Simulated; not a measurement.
# Be2Te2, a composed functional: a self-consistent calculation at fixed positions

Program: an electronic-structure code (development build), plane waves with its own PAW datasets. The cell is strained, with displaced atoms. It was generated, and needn't be a real material.

## Input

Lengths are in Å, energies in eV and positions fractional. Keys for the starting density, mixing and convergence are left out.

```yaml
crystal:
  lattice:
    - [-2.722537, 5.436482, 2.735963]
    - [2.704798, -0.006076, 2.730376]
    - [2.705804, 2.713415, -0.007082]
  atoms:
    - { symbol: Be, position: [0.026419, 0.144062, 0.917951] }
    - { symbol: Be, position: [0.485856, 0.498417, 0.986452] }
    - { symbol: Te, position: [0.177273, 0.418491, 0.169242] }
    - { symbol: Te, position: [0.597821, 0.907315, 0.273169] }
kpoints:
  mp_grid: { grid: [3, 6, 6], shift: [0.5, 0.0, 0.0] }
magnetization:
  spin_polarized: false
scf:
  occupations: { method: gaussian, width: 0.0522 }
  lower_state_search: "off"
hamiltonian:
  pseudopotentials: { kind: paw }
  xc:
    exchange: { pbe: { weight: 1.0, kappa: 0.453, mu: 0.1292 } }
    correlation: lyp
basis:
  ecutwfc: 420
```

## Result

- Free energy: -13954.1408 eV per cell, -3488.5352 eV per atom (its zero depends on the PAW datasets)
- Energy extrapolated to zero smearing: -13954.1408 eV per cell
- Valence electrons: 36
- k-points at the start of the run: 56
- Spin: not polarised

Electrons near each atom are the smooth valence density's integral over a sphere (radii in Å: Be 1.31, Te 1.40). The spheres may overlap, only waves up to 11 Å⁻¹ are summed, and the values aren't ionic charges.

| Atom | Electrons |
|---|---|
| Be 1 | 1.97 |
| Be 2 | 2.90 |
| Te 3 | 14.60 |
| Te 4 | 14.38 |

Long-wave Fourier components of the smooth valence density, as its integral over the cell times exp(-iG·r), in electrons:

| h k l | d, Å | Re | Im |
|---|---|---|---|
| 1 0 0 | 6.294 | -5.27 | -4.82 |
| 0 1 0 | 3.293 | -0.72 | 0.06 |
| 1 0 1 | 3.278 | 1.07 | -0.93 |
| 0 1 1 | 3.265 | -4.52 | -4.15 |
| 2 0 0 | 3.147 | -1.43 | -17.1 |
| 0 0 1 | 3.144 | 4.64 | -18.0 |
| 1 -1 0 | 3.143 | -1.84 | 19.4 |
| 1 1 1 | 3.133 | 3.88 | 19.2 |
| 1 1 0 | 2.735 | -15.1 | 4.89 |
| 2 0 1 | 2.717 | -16.1 | -0.20 |
| 1 -1 -1 | 2.710 | -13.8 | 0.42 |
| 1 0 -1 | 2.502 | 4.13 | -7.71 |
| 2 1 1 | 2.497 | 1.55 | -3.12 |
| 2 -1 0 | 2.494 | 5.28 | -4.50 |

This state isn't known to be the ground state.
